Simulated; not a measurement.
# La2Fe2O2As2, r2SCAN with spin-orbit coupling: a self-consistent calculation at fixed positions

Program: an electronic-structure code (development build), plane waves with its own PAW datasets. The cell is a known structure type with other elements put in, then strained and with its atoms displaced. It was generated, and needn't be a real material.

## Input

Lengths are in Å, energies in eV and positions fractional. Keys for the starting density, mixing and convergence are left out.

```yaml
crystal:
  lattice:
    - [4.060213, -0.015515, -0.065174]
    - [-0.015515, 3.990337, -0.036364]
    - [-0.14057, -0.078432, 8.93921]
  atoms:
    - { symbol: La, position: [0.23596, 0.262664, 0.139825] }
    - { symbol: La, position: [0.765982, 0.774969, 0.873318] }
    - { symbol: Fe, position: [0.767306, 0.285333, 0.483375] }
    - { symbol: Fe, position: [0.230062, 0.754569, 0.49675] }
    - { symbol: O, position: [0.715923, 0.261221, 0.980695] }
    - { symbol: O, position: [0.221295, 0.784429, 0.015157] }
    - { symbol: As, position: [0.232561, 0.271709, 0.688986] }
    - { symbol: As, position: [0.799005, 0.686633, 0.331315] }
kpoints:
  mp_grid: { grid: [5, 5, 2], shift: [0.5, 0.5, 0.5] }
magnetization:
  noncollinear: true
  spin_orbit: true
scf:
  occupations: { method: fermi_dirac }
hamiltonian:
  pseudopotentials: { kind: paw_fr }
  xc: r2scan
basis:
  ecutwfc: 500
```

## Result

- Free energy: -32337.3225 eV per cell, -4042.1653 eV per atom (its zero depends on the PAW datasets)
- Energy extrapolated to zero smearing: -32337.2255 eV per cell
- Valence electrons: 96
- k-points at the start of the run: 25
- Spin: spinor wavefunctions, with every site's spin moment under 0.01 μB

Electrons near each atom are the smooth valence density's integral over a sphere (radii in Å: La 1.40, Fe 1.40, O 0.95, As 1.40). The spheres may overlap, only waves up to 11 Å⁻¹ are summed, and the values aren't ionic charges.

| Atom | Electrons |
|---|---|
| La 1 | 8.32 |
| La 2 | 8.43 |
| Fe 3 | 15.67 |
| Fe 4 | 15.53 |
| O 5 | 5.79 |
| O 6 | 5.81 |
| As 7 | 14.06 |
| As 8 | 14.49 |

Long-wave Fourier components of the smooth valence density, as its integral over the cell times exp(-iG·r), in electrons:

| h k l | d, Å | Re | Im |
|---|---|---|---|
| 0 0 1 | 8.935 | -18.4 | -1.48 |
| 0 0 2 | 4.467 | 20.7 | 5.78 |
| 1 0 0 | 4.059 | 8.99 | -0.46 |
| 0 1 0 | 3.990 | -7.53 | -0.64 |
| 1 0 -1 | 3.740 | -16.5 | 1.52 |
| 0 1 -1 | 3.668 | -5.41 | -4.56 |
| 1 0 1 | 3.652 | 7.27 | -2.95 |
| 0 1 1 | 3.619 | 17.8 | 2.40 |
| 1 0 -2 | 3.053 | 27.5 | 0.75 |
| 0 1 -2 | 3.003 | 20.5 | 5.69 |
| 0 0 3 | 2.978 | -0.71 | -6.84 |
| 1 0 2 | 2.957 | -26.5 | 4.34 |
| 0 1 2 | 2.949 | -17.0 | 1.19 |
| 1 -1 0 | 2.857 | -6.13 | -9.10 |

A later search on this cell and these settings reached a state 256 meV per atom lower, so the state above isn't the ground state.
